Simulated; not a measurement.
# Th2, r2SCAN: a self-consistent calculation at fixed positions

Program: an electronic-structure code (development build), plane waves with its own PAW datasets. The cell is a known structure type with other elements put in, then strained and with its atoms displaced. It was generated, and needn't be a real material.

## Input

Lengths are in Å, energies in eV and positions fractional. Keys for the starting density, mixing and convergence are left out.

```yaml
crystal:
  lattice:
    - [1.927231, 3.278437, 0.000307]
    - [-1.813737, 3.212912, -0.017506]
    - [0.028251, -0.015749, 5.64628]
  atoms:
    - { symbol: Th, position: [0.315946, 0.278522, 0.242241] }
    - { symbol: Th, position: [0.6856, 0.690744, 0.761092] }
kpoints:
  mp_grid: { grid: [6, 6, 3], shift: [0.5, 0.5, 0.0] }
magnetization:
  spin_polarized: false
scf:
  occupations: { method: cold, width: 0.0234 }
  lower_state_search: "off"
hamiltonian:
  pseudopotentials: { kind: paw }
  xc: r2scan
basis:
  ecutwfc: 500
```

## Result

- Free energy: -26488.7979 eV per cell, -13244.3990 eV per atom (its zero depends on the PAW datasets)
- Energy extrapolated to zero smearing: -26488.7979 eV per cell
- Valence electrons: 24
- k-points at the start of the run: 54
- Spin: not polarised

Electrons near each atom are the smooth valence density's integral over a sphere (radii in Å: Th 1.40). The spheres may overlap, only waves up to 11 Å⁻¹ are summed, and the values aren't ionic charges.

| Atom | Electrons |
|---|---|
| Th 1 | 8.58 |
| Th 2 | 8.58 |

Long-wave Fourier components of the smooth valence density, as its integral over the cell times exp(-iG·r), in electrons:

| h k l | d, Å | Re | Im |
|---|---|---|---|
| 0 0 1 | 5.646 | 1.02 | -0.01 |
| 1 0 0 | 3.290 | -3.57 | 0.02 |
| 1 1 0 | 3.244 | -6.77 | -0.62 |
| 0 1 0 | 3.192 | -2.27 | -0.22 |
| 1 0 1 | 2.850 | -6.21 | 0.10 |
| 1 0 -1 | 2.835 | 5.80 | 0.03 |
| 0 0 2 | 2.823 | -6.38 | 0.13 |
| 1 1 -1 | 2.820 | -4.33 | -0.44 |
| 1 1 1 | 2.806 | 3.68 | 0.30 |
| 0 1 -1 | 2.792 | 5.91 | 0.63 |
| 0 1 1 | 2.765 | -5.98 | -0.52 |
| 1 0 2 | 2.149 | 0.90 | -0.02 |
| 1 0 -2 | 2.136 | 1.47 | 0.02 |
| 1 1 -2 | 2.136 | 1.98 | 0.22 |

This state isn't known to be the ground state.
